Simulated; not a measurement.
# Se2Ni3, PBE: a self-consistent calculation at fixed positions

Program: an electronic-structure code (development build), plane waves with its own PAW datasets. The cell matches entry 1537620 of the Crystallography Open Database, at 1.013 times its volume per atom.

## Input

Lengths are in Å, energies in eV and positions fractional. Keys for the starting density, mixing and convergence are left out.

```yaml
crystal:
  lattice:
    - [4.25826363, 0.0, 0.0]
    - [-0.04830719, 4.25799247, 0.0]
    - [-0.04830719, -0.04885956, 4.25771126]
  atoms:
    - { symbol: Se, position: [0.25, 0.25, 0.25] }
    - { symbol: Se, position: [0.75, 0.75, 0.75] }
    - { symbol: Ni, position: [0.5, 0.25, 0.75], spin: 2, spin_axis: [0.64998, -0.75168, 0.11185] }
    - { symbol: Ni, position: [0.75, 0.5, 0.25], spin: 2, spin_axis: [0.53338, 0.47527, 0.69974] }
    - { symbol: Ni, position: [0.25, 0.75, 0.5], spin: 2, spin_axis: [0.01825, -0.42674, 0.90419] }
kpoints:
  mp_grid: { grid: [4, 4, 4], shift: [0.5, 0.5, 0.5] }
magnetization:
  noncollinear: true
  spin_orbit: false
scf:
  occupations: { method: fermi_dirac, width: 0.0491 }
hamiltonian:
  pseudopotentials: { kind: paw }
  xc: pbe
basis:
  ecutwfc: 420
```

## Result

- Free energy: -28458.6170 eV per cell, -5691.7234 eV per atom (its zero depends on the PAW datasets)
- Energy extrapolated to zero smearing: -28458.6109 eV per cell
- Valence electrons: 86
- k-points at the start of the run: 64
- Spin: spinor wavefunctions, with every site's spin moment under 0.01 μB

Electrons near each atom are the smooth valence density's integral over a sphere (radii in Å: Se 1.40, Ni 1.38). The spheres may overlap, only waves up to 11 Å⁻¹ are summed, and the values aren't ionic charges.

| Atom | Electrons |
|---|---|
| Se 1 | 15.39 |
| Se 2 | 15.39 |
| Ni 3 | 17.94 |
| Ni 4 | 17.94 |
| Ni 5 | 17.94 |

Long-wave Fourier components of the smooth valence density, as its integral over the cell times exp(-iG·r), in electrons:

| h k l | d, Å | Re | Im |
|---|---|---|---|
| 0 1 0 | 4.258 | -15.5 | 0.00 |
| 0 0 1 | 4.258 | -15.5 | 0.00 |
| 1 0 0 | 4.258 | -15.5 | 0.00 |
| 0 1 -1 | 3.028 | 8.10 | -27.3 |
| 1 -1 0 | 3.028 | 8.10 | -27.3 |
| 1 0 -1 | 3.028 | 8.10 | 27.3 |
| 0 1 1 | 2.994 | -8.01 | 0.00 |
| 1 1 0 | 2.994 | -8.01 | 0.00 |
| 1 0 1 | 2.994 | -8.01 | 0.00 |
| 1 1 -1 | 2.468 | 12.2 | 0.00 |
| 1 -1 1 | 2.468 | 12.2 | 0.00 |
| 1 -1 -1 | 2.468 | 12.2 | 0.00 |
| 1 1 1 | 2.430 | -36.3 | 0.00 |
| 0 2 0 | 2.129 | -27.5 | 0.00 |

This state isn't known to be the ground state.
